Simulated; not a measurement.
# RbIO3La2Fe2Ge6, a composed functional: a self-consistent calculation at fixed positions

Program: an electronic-structure code (development build), plane waves with its own PAW datasets. The cell is a stack of two films. It was generated, and needn't be a real material.

## Input

Lengths are in Å, energies in eV and positions fractional. Keys for the starting density, mixing and convergence are left out.

```yaml
crystal:
  lattice:
    - [4.465337, 0.097591, 0.032254]
    - [-0.097591, -4.568991, 0.02708]
    - [0.105562, -0.088627, 15.094989]
  atoms:
    - { symbol: Rb, position: [0.434214, 0.694276, 0.091953] }
    - { symbol: I, position: [0.989598, 0.194676, 0.234323] }
    - { symbol: O, position: [0.012015, 0.195204, 0.072523] }
    - { symbol: O, position: [0.026709, 0.680558, 0.247788] }
    - { symbol: O, position: [0.487524, 0.212749, 0.23584] }
    - { symbol: La, position: [0.450825, 0.749844, 0.567442] }
    - { symbol: La, position: [0.927447, 0.288547, 0.875879] }
    - { symbol: Fe, position: [0.938978, 0.249027, 0.458022] }
    - { symbol: Fe, position: [0.443835, 0.690964, 0.776235] }
    - { symbol: Ge, position: [0.963735, 0.201464, 0.587744] }
    - { symbol: Ge, position: [0.492784, 0.769876, 0.920791] }
    - { symbol: Ge, position: [0.407016, 0.221186, 0.377668] }
    - { symbol: Ge, position: [0.993687, 0.680801, 0.72771] }
    - { symbol: Ge, position: [0.955954, 0.725555, 0.381842] }
    - { symbol: Ge, position: [0.441786, 0.223465, 0.716908] }
kpoints:
  mp_grid: { grid: [4, 4, 2], shift: [0.0, 0.5, 0.0] }
magnetization:
  spin_polarized: false
scf:
  occupations: { method: gaussian, width: 0.08 }
  lower_state_search: "off"
hamiltonian:
  pseudopotentials: { kind: paw }
  xc: { exchange: { b88: 0.59, rpbe: 0.41 }, correlation: lda }
basis:
  ecutwfc: 420
```

## Result

- Free energy: -60363.7913 eV per cell, -4024.2528 eV per atom (its zero depends on the PAW datasets)
- Energy extrapolated to zero smearing: -60363.7677 eV per cell
- Valence electrons: 182
- k-points at the start of the run: 16
- Spin: not polarised

Electrons near each atom are the smooth valence density's integral over a sphere (radii in Å: Rb 1.40, I 1.40, O 0.95, La 1.40, Fe 1.40, Ge 1.40). The spheres may overlap, only waves up to 11 Å⁻¹ are summed, and the values aren't ionic charges.

| Atom | Electrons |
|---|---|
| Rb 1 | 7.57 |
| I 2 | 14.97 |
| O 3 | 5.43 |
| O 4 | 5.59 |
| O 5 | 5.58 |
| La 6 | 8.28 |
| La 7 | 8.24 |
| Fe 8 | 16.19 |
| Fe 9 | 16.25 |
| Ge 10 | 13.47 |
| Ge 11 | 13.08 |
| Ge 12 | 12.81 |
| Ge 13 | 13.21 |
| Ge 14 | 12.85 |
| Ge 15 | 13.03 |

Long-wave Fourier components of the smooth valence density, as its integral over the cell times exp(-iG·r), in electrons:

| h k l | d, Å | Re | Im |
|---|---|---|---|
| 0 0 1 | 15.093 | -24.2 | 9.41 |
| 0 0 2 | 7.546 | -24.7 | 15.1 |
| 0 0 3 | 5.031 | -0.40 | -13.6 |
| 0 1 0 | 4.566 | -1.06 | -13.0 |
| 1 0 0 | 4.462 | 14.0 | -6.82 |
| 0 1 1 | 4.385 | -28.1 | 13.8 |
| 0 1 -1 | 4.355 | 21.7 | 33.2 |
| 1 0 1 | 4.296 | -20.7 | -29.6 |
| 1 0 -1 | 4.262 | -26.7 | 21.8 |
| 0 1 2 | 3.928 | -2.80 | -11.2 |
| 0 1 -2 | 3.885 | 16.7 | -2.19 |
| 1 0 2 | 3.866 | 3.39 | 4.77 |
| 1 0 -2 | 3.816 | 9.17 | 16.9 |
| 0 0 4 | 3.773 | 10.1 | 13.1 |

This state isn't known to be the ground state.
